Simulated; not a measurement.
# H2Co2Rh3Mn3, r2SCAN: a self-consistent calculation at fixed positions

Program: an electronic-structure code (development build), plane waves with its own PAW datasets. The cell is a stack of two films. It was generated, and needn't be a real material.

## Input

Lengths are in Å, energies in eV and positions fractional. Keys for the starting density, mixing and convergence are left out.

```yaml
crystal:
  lattice:
    - [3.508877, -0.002319, -0.018906]
    - [0.001949, -2.879833, 0.033157]
    - [-0.076649, -0.159994, 13.663038]
  atoms:
    - { symbol: H, position: [0.632749, 0.436167, 0.068321] }
    - { symbol: H, position: [0.173258, 0.482544, 0.200884] }
    - { symbol: Co, position: [0.134826, 0.941887, 0.06812], spin: -2.45 }
    - { symbol: Co, position: [0.654789, 0.938925, 0.198765], spin: -2.45 }
    - { symbol: Rh, position: [0.920985, 0.347173, 0.467169], spin: 0.0 }
    - { symbol: Rh, position: [0.890828, 0.321423, 0.68118], spin: 0.0 }
    - { symbol: Rh, position: [0.883699, 0.3504, 0.907675], spin: 0.0 }
    - { symbol: Mn, position: [0.422659, 0.819129, 0.357582], spin: -2.09 }
    - { symbol: Mn, position: [0.358805, 0.778617, 0.578171], spin: 2.09 }
    - { symbol: Mn, position: [0.398547, 0.804748, 0.799288], spin: -2.09 }
kpoints:
  mp_grid: { grid: [5, 6, 2], shift: [0.0, 0.5, 0.5] }
magnetization:
  spin_polarized: true
scf:
  occupations: { method: cold, width: 0.0342 }
  lower_state_search: "off"
hamiltonian:
  pseudopotentials: { kind: paw }
  xc: r2scan
basis:
  ecutwfc: 500
```

## Result

- Free energy: -41249.4152 eV per cell, -4124.9415 eV per atom (its zero depends on the PAW datasets)
- Valence electrons: 132
- Spin: collinear
- Total spin moment of the cell: about -8.4 μB

Electrons near each atom are the smooth valence density's integral over a sphere (radii in Å: H 0.66, Co 1.39, Rh 1.40, Mn 1.40). The spheres may overlap, only waves up to 11 Å⁻¹ are summed, and the values aren't ionic charges. The spin moments are the program's own, from other spheres that don't overlap.

| Atom | Electrons | Spin moment, μB |
|---|---|---|
| H 1 | 0.55 | 0.00 |
| H 2 | 0.53 | 0.01 |
| Co 3 | 16.16 | -2.03 |
| Co 4 | 16.29 | -1.80 |
| Rh 5 | 16.29 | 0.16 |
| Rh 6 | 16.27 | 0.06 |
| Rh 7 | 16.11 | -0.65 |
| Mn 8 | 14.13 | -3.85 |
| Mn 9 | 14.33 | 3.92 |
| Mn 10 | 14.17 | -3.99 |

Long-wave Fourier components of the smooth valence density, as its integral over the cell times exp(-iG·r), in electrons:

| h k l | d, Å | Re | Im |
|---|---|---|---|
| 0 0 1 | 13.660 | -5.31 | 6.11 |
| 0 0 2 | 6.830 | 1.28 | -4.11 |
| 0 0 3 | 4.553 | -8.69 | -4.64 |
| 1 0 0 | 3.509 | 3.93 | 1.64 |
| 0 0 4 | 3.415 | -10.6 | 3.20 |
| 1 0 -1 | 3.408 | 5.96 | -8.75 |
| 1 0 1 | 3.389 | 10.6 | 11.6 |
| 1 0 -2 | 3.135 | 25.5 | -3.62 |
| 1 0 2 | 3.107 | 19.8 | -14.6 |
| 0 1 0 | 2.879 | 14.6 | 11.1 |
| 0 1 1 | 2.831 | 23.2 | -21.1 |
| 0 1 -1 | 2.804 | 2.04 | 18.7 |
| 1 0 -3 | 2.794 | 19.3 | 0.74 |
| 1 0 3 | 2.765 | -7.96 | -16.1 |

This state isn't known to be the ground state.
